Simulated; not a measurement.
# Ti2V4O8, PBE: a self-consistent calculation at fixed positions

Program: an electronic-structure code (development build), plane waves with its own PAW datasets. The cell is a known structure type with other elements put in, at an estimated volume. It was generated, and needn't be a real material.

## Input

Lengths are in Å, energies in eV and positions fractional. Keys for the starting density, mixing and convergence are left out.

```yaml
crystal:
  lattice:
    - [0.0, 4.27134765, 4.27134765]
    - [4.27134765, 0.0, 4.27134765]
    - [4.27134765, 4.27134765, 0.0]
  atoms:
    - { symbol: Ti, position: [0.125, 0.125, 0.125], spin: 1.0 }
    - { symbol: Ti, position: [0.875, 0.875, 0.875], spin: 1.0 }
    - { symbol: V, position: [0.5, 0.5, 0.5], spin: -2.0 }
    - { symbol: V, position: [0.0, 0.5, 0.5], spin: -2.0 }
    - { symbol: V, position: [0.5, 0.5, 0.0], spin: -2.0 }
    - { symbol: V, position: [0.5, 0.0, 0.5], spin: -2.0 }
    - { symbol: O, position: [0.26265, 0.26265, 0.26265], spin: 0.0 }
    - { symbol: O, position: [0.28795, 0.73735, 0.73735], spin: 0.0 }
    - { symbol: O, position: [0.26265, 0.26265, 0.71205], spin: 0.0 }
    - { symbol: O, position: [0.73735, 0.28795, 0.73735], spin: 0.0 }
    - { symbol: O, position: [0.71205, 0.26265, 0.26265], spin: 0.0 }
    - { symbol: O, position: [0.73735, 0.73735, 0.73735], spin: 0.0 }
    - { symbol: O, position: [0.26265, 0.71205, 0.26265], spin: 0.0 }
    - { symbol: O, position: [0.73735, 0.73735, 0.28795], spin: 0.0 }
kpoints:
  mp_grid: { grid: [4, 4, 4], shift: [0.0, 0.0, 0.0] }
magnetization:
  spin_polarized: true
scf:
  occupations: { method: gaussian, width: 0.1158 }
hamiltonian:
  pseudopotentials: { kind: paw }
  xc: pbe
basis:
  ecutwfc: 420
```

## Result

- Free energy: -21199.8895 eV per cell, -1514.2778 eV per atom (its zero depends on the PAW datasets)
- Energy extrapolated to zero smearing: -21199.8449 eV per cell
- Valence electrons: 124
- k-points at the start of the run: 36 (the crystal's symmetry wasn't imposed)
- Spin: collinear
- Total spin moment of the cell: about 1.5 μB

Electrons near each atom are the smooth valence density's integral over a sphere (radii in Å: Ti 1.40, V 1.40, O 0.95). The spheres may overlap, only waves up to 11 Å⁻¹ are summed, and the values aren't ionic charges. The spin moments are the program's own, from other spheres that don't overlap.

| Atom | Electrons | Spin moment, μB |
|---|---|---|
| Ti 1 | 11.14 | 0.56 |
| Ti 2 | 11.14 | 0.56 |
| V 3 | 12.81 | 1.60 |
| V 4 | 12.81 | 1.60 |
| V 5 | 12.82 | -1.61 |
| V 6 | 12.82 | -1.61 |
| O 7 | 5.76 | -0.01 |
| O 8 | 5.76 | -0.01 |
| O 9 | 5.76 | -0.01 |
| O 10 | 5.76 | -0.01 |
| O 11 | 5.76 | -0.01 |
| O 12 | 5.76 | -0.01 |
| O 13 | 5.76 | -0.01 |
| O 14 | 5.76 | -0.01 |

Long-wave Fourier components of the smooth valence density, as its integral over the cell times exp(-iG·r), in electrons:

| h k l | d, Å | Re | Im |
|---|---|---|---|
| 0 0 1 | 4.932 | -13.1 | 0.00 |
| 0 1 0 | 4.932 | -13.1 | 0.00 |
| 1 0 0 | 4.932 | -13.1 | 0.00 |
| 1 1 1 | 4.932 | 13.1 | 0.00 |
| 0 1 -1 | 3.020 | 15.4 | 0.00 |
| 1 0 -1 | 3.020 | 15.5 | 0.00 |
| 1 1 2 | 3.020 | -15.5 | 0.00 |
| 1 2 1 | 3.020 | -15.5 | 0.00 |
| 1 -1 0 | 3.020 | 15.5 | 0.00 |
| 2 1 1 | 3.020 | -15.5 | 0.00 |
| 0 1 2 | 2.576 | -22.7 | 0.00 |
| 0 2 1 | 2.576 | -22.7 | 0.00 |
| 1 0 2 | 2.576 | -22.8 | 0.00 |
| 1 1 -1 | 2.576 | 22.8 | 0.00 |

This state isn't known to be the ground state.
